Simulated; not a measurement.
# Hg4Cs2, PBEsol: a self-consistent calculation at fixed positions

Program: an electronic-structure code (development build), plane waves with its own PAW datasets. The cell is a known structure type with other elements put in, at an estimated volume. It was generated, and needn't be a real material.

## Input

Lengths are in Å, energies in eV and positions fractional. Keys for the starting density, mixing and convergence are left out.

```yaml
crystal:
  lattice:
    - [0.0, 5.364073, 0.0]
    - [4.210174, -2.682037, 4.558423]
    - [4.210174, 2.682037, -4.558423]
  atoms:
    - { symbol: Hg, position: [0.337, 0.277, 0.103] }
    - { symbol: Hg, position: [0.337, 0.897, 0.723] }
    - { symbol: Hg, position: [0.663, 0.103, 0.277] }
    - { symbol: Hg, position: [0.663, 0.723, 0.897] }
    - { symbol: Cs, position: [0.953, 0.703, 0.297] }
    - { symbol: Cs, position: [0.047, 0.297, 0.703] }
kpoints:
  mp_grid: { grid: [4, 3, 3], shift: [0.0, 0.0, 0.0] }
magnetization:
  spin_polarized: false
scf:
  occupations: { method: fermi_dirac }
  lower_state_search: "off"
hamiltonian:
  pseudopotentials: { kind: paw }
  xc: pbesol
basis:
  ecutwfc: 420
```

## Result

- Free energy: -65845.1455 eV per cell, -10974.1909 eV per atom (its zero depends on the PAW datasets)
- Energy extrapolated to zero smearing: -65845.0812 eV per cell
- Valence electrons: 98
- k-points at the start of the run: 14
- Spin: not polarised

Electrons near each atom are the smooth valence density's integral over a sphere (radii in Å: Hg 1.40, Cs 1.40). The spheres may overlap, only waves up to 11 Å⁻¹ are summed, and the values aren't ionic charges.

| Atom | Electrons |
|---|---|
| Hg 1 | 18.54 |
| Hg 2 | 18.54 |
| Hg 3 | 18.54 |
| Hg 4 | 18.54 |
| Cs 5 | 6.68 |
| Cs 6 | 6.68 |

Long-wave Fourier components of the smooth valence density, as its integral over the cell times exp(-iG·r), in electrons:

| h k l | d, Å | Re | Im |
|---|---|---|---|
| 0 0 1 | 6.186 | 18.5 | 0.00 |
| 0 1 0 | 6.186 | 18.5 | 0.00 |
| 1 0 0 | 4.623 | -23.4 | 0.00 |
| 1 -1 1 | 4.623 | 23.4 | 0.00 |
| 0 1 -1 | 4.558 | 20.8 | 0.00 |
| 0 1 1 | 4.210 | -35.5 | 0.00 |
| 1 -1 2 | 3.211 | 21.0 | 0.00 |
| 1 0 -1 | 3.211 | -21.0 | 0.00 |
| 1 1 0 | 3.211 | -21.0 | 0.00 |
| 1 -2 1 | 3.211 | 21.0 | 0.00 |
| 1 0 2 | 3.113 | -25.7 | 0.00 |
| 1 1 1 | 3.113 | 25.7 | 0.00 |
| 1 -2 0 | 3.113 | -25.7 | 0.00 |
| 1 -1 -1 | 3.113 | 25.7 | 0.00 |

This state isn't known to be the ground state.
